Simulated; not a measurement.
# Zn2K4C8, PBE: a self-consistent calculation at fixed positions

Program: an electronic-structure code (development build), plane waves with its own PAW datasets. The cell is a known structure type with other elements put in, at an estimated volume. It was generated, and needn't be a real material.

## Input

Lengths are in Å, energies in eV and positions fractional. Keys for the starting density, mixing and convergence are left out.

```yaml
crystal:
  lattice:
    - [0.0, 5.047266, 5.047266]
    - [5.047266, 0.0, 5.047266]
    - [5.047266, 5.047266, 0.0]
  atoms:
    - { symbol: Zn, position: [0.125, 0.125, 0.125] }
    - { symbol: Zn, position: [0.875, 0.875, 0.875] }
    - { symbol: K, position: [0.5, 0.5, 0.5] }
    - { symbol: K, position: [0.0, 0.5, 0.5] }
    - { symbol: K, position: [0.5, 0.5, 0.0] }
    - { symbol: K, position: [0.5, 0.0, 0.5] }
    - { symbol: C, position: [0.265, 0.265, 0.265] }
    - { symbol: C, position: [0.295, 0.735, 0.735] }
    - { symbol: C, position: [0.265, 0.265, 0.705] }
    - { symbol: C, position: [0.735, 0.295, 0.735] }
    - { symbol: C, position: [0.705, 0.265, 0.265] }
    - { symbol: C, position: [0.735, 0.735, 0.735] }
    - { symbol: C, position: [0.265, 0.705, 0.265] }
    - { symbol: C, position: [0.735, 0.735, 0.295] }
kpoints:
  mp_grid: { grid: [3, 3, 3], shift: [0.0, 0.0, 0.0] }
magnetization:
  spin_polarized: false
scf:
  occupations: { method: fermi_dirac }
  lower_state_search: "off"
hamiltonian:
  pseudopotentials: { kind: paw }
  xc: pbe
basis:
  ecutwfc: 420
```

## Result

- Free energy: -14743.6202 eV per cell, -1053.1157 eV per atom (its zero depends on the PAW datasets)
- Energy extrapolated to zero smearing: -14743.2940 eV per cell
- Valence electrons: 92
- k-points at the start of the run: 4
- Spin: not polarised

Electrons near each atom are the smooth valence density's integral over a sphere (radii in Å: Zn 1.40, K 1.40, C 1.06). The spheres may overlap, only waves up to 11 Å⁻¹ are summed, and the values aren't ionic charges.

| Atom | Electrons |
|---|---|
| Zn 1 | 10.89 |
| Zn 2 | 10.89 |
| K 3 | 8.29 |
| K 4 | 8.29 |
| K 5 | 8.29 |
| K 6 | 8.29 |
| C 7 | 3.15 |
| C 8 | 3.15 |
| C 9 | 3.15 |
| C 10 | 3.15 |
| C 11 | 3.15 |
| C 12 | 3.15 |
| C 13 | 3.15 |
| C 14 | 3.15 |

Long-wave Fourier components of the smooth valence density, as its integral over the cell times exp(-iG·r), in electrons:

| h k l | d, Å | Re | Im |
|---|---|---|---|
| 0 1 0 | 5.828 | -3.75 | 0.00 |
| 1 0 0 | 5.828 | -3.75 | 0.00 |
| 1 1 1 | 5.828 | 3.75 | 0.00 |
| 0 0 1 | 5.828 | -3.75 | 0.00 |
| 1 1 2 | 3.569 | -19.1 | 0.00 |
| 1 2 1 | 3.569 | -19.1 | 0.00 |
| 1 -1 0 | 3.569 | 19.1 | 0.00 |
| 2 1 1 | 3.569 | -19.1 | 0.00 |
| 0 1 -1 | 3.569 | 19.1 | 0.00 |
| 1 0 -1 | 3.569 | 19.1 | 0.00 |
| 0 2 1 | 3.044 | -21.2 | 0.00 |
| 2 0 1 | 3.044 | -21.2 | 0.00 |
| 0 1 2 | 3.044 | -21.2 | 0.00 |
| 1 0 2 | 3.044 | -21.2 | 0.00 |

This state isn't known to be the ground state.
